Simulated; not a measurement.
# Sb12Ir4, a composed functional: a self-consistent calculation at fixed positions

Program: an electronic-structure code (development build), plane waves with its own PAW datasets. The cell is disordered. It was generated, and needn't be a real material.

## Input

Lengths are in Å, energies in eV and positions fractional. Keys for the starting density, mixing and convergence are left out.

```yaml
crystal:
  lattice:
    - [6.200157, 1.314233, -0.861952]
    - [-1.179824, 7.096908, -0.026944]
    - [0.003861, 0.210401, 8.703244]
  atoms:
    - { symbol: Sb, position: [0.501543, 0.723762, 0.299686] }
    - { symbol: Sb, position: [0.562579, 0.880555, 0.985137] }
    - { symbol: Sb, position: [0.18235, 0.091689, 0.834754] }
    - { symbol: Sb, position: [0.300814, 0.806779, 0.624156] }
    - { symbol: Sb, position: [0.265691, 0.414664, 0.394704] }
    - { symbol: Sb, position: [0.804804, 0.374704, 0.25683] }
    - { symbol: Sb, position: [0.498061, 0.143763, 0.605618] }
    - { symbol: Sb, position: [0.139731, 0.364578, 0.070287] }
    - { symbol: Sb, position: [0.471765, 0.119449, 0.236582] }
    - { symbol: Sb, position: [0.970052, 0.001246, 0.138806] }
    - { symbol: Sb, position: [0.861296, 0.819161, 0.760183] }
    - { symbol: Sb, position: [0.63001, 0.518145, 0.609269] }
    - { symbol: Ir, position: [0.936408, 0.683009, 0.445296] }
    - { symbol: Ir, position: [0.393129, 0.531364, 0.870844] }
    - { symbol: Ir, position: [0.909807, 0.080456, 0.496832] }
    - { symbol: Ir, position: [0.756826, 0.26372, 0.881899] }
kpoints:
  mp_grid: { grid: [3, 3, 2], shift: [0.0, 0.0, 0.5] }
magnetization:
  spin_polarized: false
scf:
  occupations: { method: cold, width: 0.1507 }
  lower_state_search: "off"
hamiltonian:
  pseudopotentials: { kind: paw }
  xc: { exchange: { slater: 0.61, rpw86: 0.39 }, correlation: pbesol }
basis:
  ecutwfc: 420
```

## Result

- Free energy: -123681.6116 eV per cell, -7730.1007 eV per atom (its zero depends on the PAW datasets)
- Energy extrapolated to zero smearing: -123681.6110 eV per cell
- Valence electrons: 248
- k-points at the start of the run: 9
- Spin: not polarised

Electrons near each atom are the smooth valence density's integral over a sphere (radii in Å: Sb 1.40, Ir 1.40). The spheres may overlap, only waves up to 11 Å⁻¹ are summed, and the values aren't ionic charges.

| Atom | Electrons |
|---|---|
| Sb 1 | 13.09 |
| Sb 2 | 13.11 |
| Sb 3 | 13.11 |
| Sb 4 | 13.16 |
| Sb 5 | 13.19 |
| Sb 6 | 13.11 |
| Sb 7 | 13.15 |
| Sb 8 | 13.20 |
| Sb 9 | 13.16 |
| Sb 10 | 13.01 |
| Sb 11 | 13.04 |
| Sb 12 | 13.19 |
| Ir 13 | 15.75 |
| Ir 14 | 15.65 |
| Ir 15 | 15.61 |
| Ir 16 | 15.65 |

Long-wave Fourier components of the smooth valence density, as the integral over the cell of the density times exp(-iG·r), in electrons:

| h k l | d, Å | Re | Im |
|---|---|---|---|
| 0 0 1 | 8.630 | -11.1 | 4.85 |
| 0 1 0 | 7.185 | 8.21 | -10.6 |
| 1 0 0 | 6.335 | -10.4 | 9.14 |
| 0 1 1 | 5.594 | -2.71 | -9.80 |
| 1 0 -1 | 5.458 | -3.53 | 3.47 |
| 0 1 -1 | 5.452 | 19.0 | -25.3 |
| 1 1 0 | 4.867 | 12.2 | -0.92 |
| 1 0 1 | 4.816 | -1.48 | -13.9 |
| 1 -1 0 | 4.644 | 12.3 | 12.5 |
| 1 1 -1 | 4.398 | -3.02 | -33.6 |
| 0 0 2 | 4.315 | -0.43 | 11.7 |
| 1 -1 -1 | 4.296 | -14.7 | 16.5 |
| 1 1 1 | 4.097 | -6.41 | 8.62 |
| 1 -1 1 | 3.910 | 15.1 | 36.1 |

This state isn't known to be the ground state.
